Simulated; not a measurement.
# Be8B2, PBE: a self-consistent calculation at fixed positions

Program: an electronic-structure code (development build), plane waves with its own PAW datasets. The cell is strained, with displaced atoms. It was generated, and needn't be a real material.

## Input

Lengths are in Å, energies in eV and positions fractional. Keys for the starting density, mixing and convergence are left out.

```yaml
crystal:
  lattice:
    - [3.458234, 0.000655, 0.001089]
    - [0.000655, 3.458594, -0.001435]
    - [0.00228, -0.003002, 7.23727]
  atoms:
    - { symbol: Be, position: [0.000862, 0.995675, 0.960382] }
    - { symbol: Be, position: [0.480589, 0.436226, 0.977502] }
    - { symbol: Be, position: [0.033447, 0.50834, 0.508916] }
    - { symbol: Be, position: [0.522508, 0.013498, 0.530643] }
    - { symbol: B, position: [0.950223, 0.470355, 0.11816] }
    - { symbol: B, position: [0.442237, 0.000947, 0.838631] }
    - { symbol: Be, position: [0.004414, 0.008438, 0.304754] }
    - { symbol: Be, position: [0.504353, 0.482976, 0.296937] }
    - { symbol: Be, position: [0.469644, 0.505621, 0.715785] }
    - { symbol: Be, position: [0.052404, 0.930576, 0.692287] }
kpoints:
  mp_grid: { grid: [5, 5, 3], shift: [0.5, 0.5, 0.5] }
magnetization:
  spin_polarized: false
scf:
  occupations: { method: fermi_dirac }
  lower_state_search: "off"
hamiltonian:
  pseudopotentials: { kind: paw }
  xc: pbe
basis:
  ecutwfc: 420
```

## Result

- Free energy: -1051.3572 eV per cell, -105.1357 eV per atom (its zero depends on the PAW datasets)
- Energy extrapolated to zero smearing: -1051.3236 eV per cell
- Valence electrons: 22
- k-points at the start of the run: 38
- Spin: not polarised

Electrons near each atom are the smooth valence density's integral over a sphere (radii in Å: Be 1.31, B 1.15). The spheres may overlap, only waves up to 11 Å⁻¹ are summed, and the values aren't ionic charges.

| Atom | Electrons |
|---|---|
| Be 1 | 2.55 |
| Be 2 | 2.62 |
| Be 3 | 2.21 |
| Be 4 | 2.25 |
| B 5 | 2.84 |
| B 6 | 3.27 |
| Be 7 | 1.98 |
| Be 8 | 2.03 |
| Be 9 | 2.57 |
| Be 10 | 2.74 |

Long-wave Fourier components of the smooth valence density, as its integral over the cell times exp(-iG·r), in electrons:

| h k l | d, Å | Re | Im |
|---|---|---|---|
| 0 0 1 | 7.237 | 1.39 | 1.55 |
| 0 0 2 | 3.619 | -0.15 | 0.10 |
| 0 1 0 | 3.459 | 0.07 | -0.42 |
| 1 0 0 | 3.458 | -0.05 | -0.76 |
| 0 1 -1 | 3.122 | 0.24 | -2.99 |
| 1 0 1 | 3.121 | 1.37 | -2.06 |
| 0 1 1 | 3.120 | -0.91 | 1.83 |
| 1 0 -1 | 3.119 | -1.11 | 2.36 |
| 0 1 -2 | 2.501 | -0.57 | -2.15 |
| 1 0 2 | 2.501 | 1.18 | -1.43 |
| 1 0 -2 | 2.499 | 0.01 | 2.02 |
| 0 1 2 | 2.499 | -0.42 | 1.65 |
| 1 1 0 | 2.446 | -0.54 | -0.45 |
| 1 -1 0 | 2.445 | -0.78 | -0.83 |

This state isn't known to be the ground state.
